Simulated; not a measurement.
# SrTe, PBE: a self-consistent calculation at fixed positions

Program: an electronic-structure code (development build), plane waves with its own PAW datasets. The cell matches entry 9008730 of the Crystallography Open Database, at 1.005 times its volume per atom.

## Input

Lengths are in Å, energies in eV and positions fractional. Keys for the starting density, mixing and convergence are left out.

```yaml
crystal:
  lattice:
    - [0.0, 3.240734, 3.240734]
    - [3.240734, 0.0, 3.240734]
    - [3.240734, 3.240734, 0.0]
  atoms:
    - { symbol: Sr, position: [0.0, 0.0, 0.0] }
    - { symbol: Te, position: [0.5, 0.5, 0.5] }
kpoints:
  mp_grid: { grid: [5, 5, 5], shift: [0.0, 0.0, 0.0] }
magnetization:
  spin_polarized: false
scf:
  occupations: { method: fermi_dirac }
  lower_state_search: "off"
hamiltonian:
  pseudopotentials: { kind: paw }
  xc: pbe
basis:
  ecutwfc: 420
```

## Result

- Free energy: -10527.5787 eV per cell, -5263.7894 eV per atom (its zero depends on the PAW datasets)
- Energy extrapolated to zero smearing: -10527.5787 eV per cell
- Valence electrons: 26
- k-points at the start of the run: 10
- Spin: not polarised

Electrons near each atom are the smooth valence density's integral over a sphere (radii in Å: Sr 1.40, Te 1.40). The spheres may overlap, only waves up to 11 Å⁻¹ are summed, and the values aren't ionic charges.

| Atom | Electrons |
|---|---|
| Sr 1 | 8.05 |
| Te 2 | 14.28 |

Long-wave Fourier components of the smooth valence density, as its integral over the cell times exp(-iG·r), in electrons:

| h k l | d, Å | Re | Im |
|---|---|---|---|
| 1 1 1 | 3.742 | -5.44 | 0.00 |
| 0 0 1 | 3.742 | -5.44 | 0.00 |
| 0 1 0 | 3.742 | -5.44 | 0.00 |
| 1 0 0 | 3.742 | -5.44 | 0.00 |
| 0 1 1 | 3.241 | 15.1 | 0.00 |
| 1 0 1 | 3.241 | 15.1 | 0.00 |
| 1 1 0 | 3.241 | 15.1 | 0.00 |
| 1 1 2 | 2.292 | 10.2 | 0.00 |
| 1 2 1 | 2.292 | 10.2 | 0.00 |
| 1 -1 0 | 2.292 | 10.2 | 0.00 |
| 2 1 1 | 2.292 | 10.2 | 0.00 |
| 0 1 -1 | 2.292 | 10.2 | 0.00 |
| 1 0 -1 | 2.292 | 10.2 | 0.00 |
| 0 2 1 | 1.954 | -3.52 | 0.00 |

This state isn't known to be the ground state.
